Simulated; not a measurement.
# LaSnNi4, PBE: a self-consistent calculation at fixed positions

Program: an electronic-structure code (development build), plane waves with its own PAW datasets. The cell is a known structure type with other elements put in, then strained and with its atoms displaced. It was generated, and needn't be a real material.

## Input

Lengths are in Å, energies in eV and positions fractional. Keys for the starting density, mixing and convergence are left out.

```yaml
crystal:
  lattice:
    - [0.187711, 3.710852, 3.610826]
    - [3.779671, 0.146659, 3.651878]
    - [3.840422, 3.812654, 0.085909]
  atoms:
    - { symbol: La, position: [0.000927, 0.014749, 0.99694] }
    - { symbol: Sn, position: [0.256361, 0.238433, 0.248664] }
    - { symbol: Ni, position: [0.608805, 0.633037, 0.624688] }
    - { symbol: Ni, position: [0.133843, 0.622323, 0.623219] }
    - { symbol: Ni, position: [0.615856, 0.622548, 0.132321] }
    - { symbol: Ni, position: [0.629876, 0.138961, 0.610109] }
kpoints:
  mp_grid: { grid: [5, 4, 4], shift: [0.5, 0.5, 0.5] }
magnetization:
  spin_polarized: false
scf:
  occupations: { method: fermi_dirac }
  lower_state_search: "off"
hamiltonian:
  pseudopotentials: { kind: paw }
  xc: pbe
basis:
  ecutwfc: 420
```

## Result

- Free energy: -35634.7812 eV per cell, -5939.1302 eV per atom (its zero depends on the PAW datasets)
- Energy extrapolated to zero smearing: -35634.6825 eV per cell
- Valence electrons: 97
- k-points at the start of the run: 40
- Spin: not polarised

Electrons near each atom are the smooth valence density's integral over a sphere (radii in Å: La 1.40, Sn 1.40, Ni 1.38). The spheres may overlap, only waves up to 11 Å⁻¹ are summed, and the values aren't ionic charges.

| Atom | Electrons |
|---|---|
| La 1 | 8.41 |
| Sn 2 | 12.28 |
| Ni 3 | 17.56 |
| Ni 4 | 17.64 |
| Ni 5 | 17.60 |
| Ni 6 | 17.62 |

Long-wave Fourier components of the smooth valence density, as its integral over the cell times exp(-iG·r), in electrons:

| h k l | d, Å | Re | Im |
|---|---|---|---|
| 1 1 1 | 4.388 | -16.9 | -11.3 |
| 0 0 1 | 4.253 | -17.1 | 10.0 |
| 0 1 0 | 4.166 | -15.6 | 10.3 |
| 1 0 0 | 4.104 | -17.9 | 9.52 |
| 0 1 1 | 3.708 | -3.99 | -1.17 |
| 1 0 1 | 3.682 | -1.09 | 0.47 |
| 1 1 0 | 3.587 | 0.03 | -0.87 |
| 1 1 2 | 2.705 | 10.6 | 0.38 |
| 1 2 1 | 2.623 | 10.2 | 2.08 |
| 2 1 1 | 2.583 | 10.1 | -0.79 |
| 0 1 -1 | 2.556 | 10.1 | 1.03 |
| 1 0 -1 | 2.535 | 9.68 | -1.16 |
| 1 -1 0 | 2.530 | 9.58 | 2.07 |
| 1 2 2 | 2.295 | 19.2 | -23.1 |

This state isn't known to be the ground state.
